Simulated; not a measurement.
# Mg2Mn4O8, r2SCAN: a self-consistent calculation at fixed positions

Program: an electronic-structure code (development build), plane waves with its own PAW datasets. The cell is strained, with displaced atoms. It was generated, and needn't be a real material.

## Input

Lengths are in Å, energies in eV and positions fractional. Keys for the starting density, mixing and convergence are left out.

```yaml
crystal:
  lattice:
    - [0.010603, 5.733658, -0.005898]
    - [5.723687, 0.010603, -0.00435]
    - [2.870671, 2.876911, -4.682363]
  atoms:
    - { symbol: Mg, position: [0.944723, 0.989727, 0.048762] }
    - { symbol: Mg, position: [0.77057, 0.262713, 0.51308] }
    - { symbol: Mn, position: [0.887678, 0.628221, 0.712075] }
    - { symbol: Mn, position: [0.423395, 0.649992, 0.212761] }
    - { symbol: Mn, position: [0.386555, 0.603183, 0.755798] }
    - { symbol: Mn, position: [0.382633, 0.104187, 0.280044] }
    - { symbol: O, position: [0.615724, 0.415277, 0.258763] }
    - { symbol: O, position: [0.129829, 0.391285, 0.786374] }
    - { symbol: O, position: [0.102429, 0.356666, 0.256595] }
    - { symbol: O, position: [0.131125, 0.901243, 0.712714] }
    - { symbol: O, position: [0.185107, 0.88835, 0.222417] }
    - { symbol: O, position: [0.649748, 0.380558, 0.72135] }
    - { symbol: O, position: [0.594851, 0.878285, 0.245938] }
    - { symbol: O, position: [0.647913, 0.849142, 0.718789] }
kpoints:
  mp_grid: { grid: [4, 4, 4], shift: [0.0, 0.0, 0.0] }
magnetization:
  spin_polarized: false
scf:
  occupations: { method: gaussian, width: 0.0195 }
  lower_state_search: "off"
hamiltonian:
  pseudopotentials: { kind: paw }
  xc: r2scan
basis:
  ecutwfc: 500
```

## Result

- Free energy: -24013.8938 eV per cell, -1715.2781 eV per atom (its zero depends on the PAW datasets)
- Energy extrapolated to zero smearing: -24013.8926 eV per cell
- Valence electrons: 128
- k-points at the start of the run: 36
- Spin: not polarised

Electrons near each atom are the smooth valence density's integral over a sphere (radii in Å: Mg 1.40, Mn 1.40, O 0.95). The spheres may overlap, only waves up to 11 Å⁻¹ are summed, and the values aren't ionic charges.

| Atom | Electrons |
|---|---|
| Mg 1 | 10.04 |
| Mg 2 | 11.46 |
| Mn 3 | 14.93 |
| Mn 4 | 15.54 |
| Mn 5 | 15.06 |
| Mn 6 | 15.07 |
| O 7 | 5.73 |
| O 8 | 5.73 |
| O 9 | 5.70 |
| O 10 | 5.62 |
| O 11 | 5.71 |
| O 12 | 5.85 |
| O 13 | 5.94 |
| O 14 | 5.73 |

Long-wave Fourier components of the smooth valence density, as its integral over the cell times exp(-iG·r), in electrons:

| h k l | d, Å | Re | Im |
|---|---|---|---|
| 1 0 1 | 4.893 | -11.6 | 10.4 |
| 0 1 1 | 4.886 | -7.47 | -14.2 |
| 1 0 0 | 4.884 | -12.5 | -4.12 |
| 0 1 0 | 4.879 | -9.21 | 12.0 |
| 0 0 1 | 4.677 | -3.87 | -1.98 |
| 1 1 1 | 4.058 | -5.62 | 4.22 |
| 1 -1 0 | 4.043 | 1.11 | 2.56 |
| 1 1 2 | 3.069 | 11.7 | -2.25 |
| 1 1 0 | 3.062 | 11.9 | -8.62 |
| 1 -1 1 | 3.059 | 15.1 | 11.5 |
| 1 -1 -1 | 3.058 | 12.7 | 8.91 |
| 2 0 1 | 2.867 | 13.0 | -7.40 |
| 0 2 1 | 2.862 | 13.5 | -0.52 |
| 1 0 2 | 2.742 | 30.0 | 14.5 |

This state isn't known to be the ground state.
